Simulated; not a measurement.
# Rh6WSb4, PBE: a self-consistent calculation at fixed positions

Program: an electronic-structure code (development build), plane waves with its own PAW datasets. The cell is a slab in vacuum. It was generated, and needn't be a real material.

## Input

Lengths are in Å, energies in eV and positions fractional. Keys for the starting density, mixing and convergence are left out.

```yaml
crystal:
  lattice:
    - [3.995883, 0.0, 0.0]
    - [0.129322, -12.53507, 0.0]
    - [0.0, 0.0, 11.826169]
  atoms:
    - { symbol: Rh, position: [0.970126, 0.079489, 0.279015] }
    - { symbol: Rh, position: [0.976898, 0.376561, 0.093285] }
    - { symbol: Rh, position: [0.024961, 0.884339, 0.139181] }
    - { symbol: W, position: [0.951458, 0.623814, 0.257968] }
    - { symbol: Sb, position: [0.507438, 0.78045, 0.253638] }
    - { symbol: Sb, position: [0.432106, 0.003573, 0.130061] }
    - { symbol: Sb, position: [0.493657, 0.522285, 0.071915] }
    - { symbol: Sb, position: [0.931044, 0.2851, 0.25913] }
    - { symbol: Rh, position: [0.565644, 0.401118, 0.21317] }
    - { symbol: Rh, position: [0.41337, 0.716132, 0.079137] }
    - { symbol: Rh, position: [0.420539, 0.197665, 0.132255] }
kpoints:
  mp_grid: { grid: [5, 2, 1], shift: [0.0, 0.0, 0.0] }
magnetization:
  spin_polarized: false
scf:
  occupations: { method: fermi_dirac }
  lower_state_search: "off"
hamiltonian:
  pseudopotentials: { kind: paw }
  xc: pbe
basis:
  ecutwfc: 420
```

## Result

- Free energy: -74724.4177 eV per cell, -6793.1289 eV per atom (its zero depends on the PAW datasets)
- Energy extrapolated to zero smearing: -74724.1464 eV per cell
- Valence electrons: 176
- k-points at the start of the run: 6
- Spin: not polarised

Electrons near each atom are the smooth valence density's integral over a sphere (radii in Å: Rh 1.40, W 1.40, Sb 1.40). The spheres may overlap, only waves up to 11 Å⁻¹ are summed, and the values aren't ionic charges.

| Atom | Electrons |
|---|---|
| Rh 1 | 16.03 |
| Rh 2 | 16.72 |
| Rh 3 | 16.49 |
| W 4 | 11.99 |
| Sb 5 | 13.48 |
| Sb 6 | 13.49 |
| Sb 7 | 13.44 |
| Sb 8 | 13.87 |
| Rh 9 | 17.19 |
| Rh 10 | 16.44 |
| Rh 11 | 16.22 |

Long-wave Fourier components of the smooth valence density, as its integral over the cell times exp(-iG·r), in electrons:

| h k l | d, Å | Re | Im |
|---|---|---|---|
| 0 1 0 | 12.535 | -6.32 | -6.42 |
| 0 0 1 | 11.826 | 71.6 | -133 |
| 0 1 1 | 8.602 | -17.8 | 0.98 |
| 0 1 -1 | 8.602 | -0.47 | 2.65 |
| 0 2 0 | 6.268 | -8.89 | 10.6 |
| 0 0 2 | 5.913 | -47.4 | -77.0 |
| 0 2 1 | 5.538 | 9.56 | 21.7 |
| 0 2 -1 | 5.538 | -6.26 | 2.74 |
| 0 1 2 | 5.348 | -11.3 | 13.6 |
| 0 1 -2 | 5.348 | -7.73 | 7.62 |
| 0 2 2 | 4.301 | 29.3 | -2.80 |
| 0 2 -2 | 4.301 | -9.68 | 0.49 |
| 0 3 0 | 4.178 | 11.5 | -17.8 |
| 1 0 0 | 3.996 | -8.54 | -2.40 |

This state isn't known to be the ground state.
